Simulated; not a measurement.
# Rh, PBEsol: a self-consistent calculation at fixed positions

Program: an electronic-structure code (development build), plane waves with its own PAW datasets. The system is an isolated atom, molecule or cluster in a periodic box.

## Input

Lengths are in Å, energies in eV and positions fractional. Keys for the starting density, mixing and convergence are left out.

```yaml
crystal:
  lattice:
    - [10.175242, 0.0, 0.0]
    - [0.0, 9.607516, 0.0]
    - [0.0, 0.0, 10.435825]
  atoms:
    - { symbol: Rh, position: [0.866729, 0.643008, 0.055429] }
kpoints:
  mp_grid: { grid: [1, 1, 1], shift: [0.0, 0.0, 0.0] }
magnetization:
  spin_polarized: false
scf:
  occupations: { method: fermi_dirac, width: 0.0805 }
  lower_state_search: "off"
hamiltonian:
  pseudopotentials: { kind: paw }
  xc: pbesol
basis:
  ecutwfc: 420
```

## Result

- Free energy: -6331.8004 eV per cell, -6331.8004 eV per atom (its zero depends on the PAW datasets)
- Energy extrapolated to zero smearing: -6331.6412 eV per cell
- Valence electrons: 17
- k-points at the start of the run: 1
- Spin: not polarised

Electrons near each atom are the smooth valence density's integral over a sphere (radii in Å: Rh 1.40). The spheres may overlap, only waves up to 11 Å⁻¹ are summed, and the values aren't ionic charges.

| Atom | Electrons |
|---|---|
| Rh 1 | 15.80 |

Long-wave Fourier components of the smooth valence density, as its integral over the cell times exp(-iG·r), in electrons:

| h k l | d, Å | Re | Im |
|---|---|---|---|
| 0 0 1 | 10.436 | 15.3 | -5.56 |
| 1 0 0 | 10.175 | 10.9 | 12.1 |
| 0 1 0 | 9.607 | -10.1 | 12.6 |
| 1 0 1 | 7.285 | 13.8 | 7.33 |
| 1 0 -1 | 7.285 | 5.86 | 14.5 |
| 0 1 1 | 7.068 | -4.94 | 14.7 |
| 0 1 -1 | 7.068 | -13.2 | 8.11 |
| 1 1 0 | 6.986 | -15.5 | 0.95 |
| 1 -1 0 | 6.986 | 2.55 | -15.3 |
| 1 1 1 | 5.805 | -13.6 | 5.92 |
| 1 1 -1 | 5.805 | -14.3 | -4.21 |
| 1 -1 1 | 5.805 | -2.71 | -14.6 |
| 1 -1 -1 | 5.805 | 7.31 | -13.0 |
| 0 0 2 | 5.218 | 11.1 | -9.27 |

This state isn't known to be the ground state.
